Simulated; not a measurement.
# SiMn3C, PBE: a self-consistent calculation at fixed positions

Program: an electronic-structure code (development build), plane waves with its own PAW datasets. The cell is a known structure type with other elements put in, then strained and with its atoms displaced. It was generated, and needn't be a real material.

## Input

Lengths are in Å, energies in eV and positions fractional. Keys for the starting density, mixing and convergence are left out.

```yaml
crystal:
  lattice:
    - [3.838157, -0.025872, -0.121052]
    - [-0.025872, 3.858684, 0.107993]
    - [-0.121052, 0.107993, 3.967102]
  atoms:
    - { symbol: Si, position: [0.000602, 0.007074, 0.005828] }
    - { symbol: Mn, position: [0.009538, 0.497216, 0.501867] }
    - { symbol: Mn, position: [0.489762, 0.993173, 0.50664] }
    - { symbol: Mn, position: [0.50686, 0.487835, 0.999336] }
    - { symbol: C, position: [0.503542, 0.505005, 0.492593] }
kpoints:
  mp_grid: { grid: [5, 5, 5], shift: [0.5, 0.5, 0.5] }
magnetization:
  spin_polarized: false
scf:
  occupations: { method: fermi_dirac }
  lower_state_search: "off"
hamiltonian:
  pseudopotentials: { kind: paw }
  xc: pbe
basis:
  ecutwfc: 420
```

## Result

- Free energy: -12583.1296 eV per cell, -2516.6259 eV per atom (its zero depends on the PAW datasets)
- Energy extrapolated to zero smearing: -12582.9840 eV per cell
- Valence electrons: 53
- k-points at the start of the run: 63
- Spin: not polarised

Electrons near each atom are the smooth valence density's integral over a sphere (radii in Å: Si 1.40, Mn 1.40, C 1.06). The spheres may overlap, only waves up to 11 Å⁻¹ are summed, and the values aren't ionic charges.

| Atom | Electrons |
|---|---|
| Si 1 | 3.24 |
| Mn 2 | 15.13 |
| Mn 3 | 15.11 |
| Mn 4 | 14.98 |
| C 5 | 4.25 |

Long-wave Fourier components of the smooth valence density, as its integral over the cell times exp(-iG·r), in electrons:

| h k l | d, Å | Re | Im |
|---|---|---|---|
| 0 0 1 | 3.957 | -13.0 | 0.49 |
| 0 1 0 | 3.854 | -12.9 | -0.60 |
| 1 0 0 | 3.833 | -12.9 | -0.92 |
| 1 0 -1 | 2.842 | -7.03 | 1.92 |
| 0 1 1 | 2.839 | -6.96 | -0.82 |
| 1 -1 0 | 2.733 | -6.98 | -0.56 |
| 1 1 0 | 2.703 | -6.87 | -0.46 |
| 0 1 -1 | 2.688 | -6.87 | -1.43 |
| 1 0 1 | 2.672 | -6.88 | 1.33 |
| 1 -1 -1 | 2.341 | 24.5 | -1.01 |
| 1 1 -1 | 2.237 | 23.5 | 1.38 |
| 1 1 1 | 2.227 | 23.4 | 0.40 |
| 1 -1 1 | 2.167 | 22.7 | -1.90 |
| 0 0 2 | 1.978 | 23.3 | -0.61 |

This state isn't known to be the ground state.
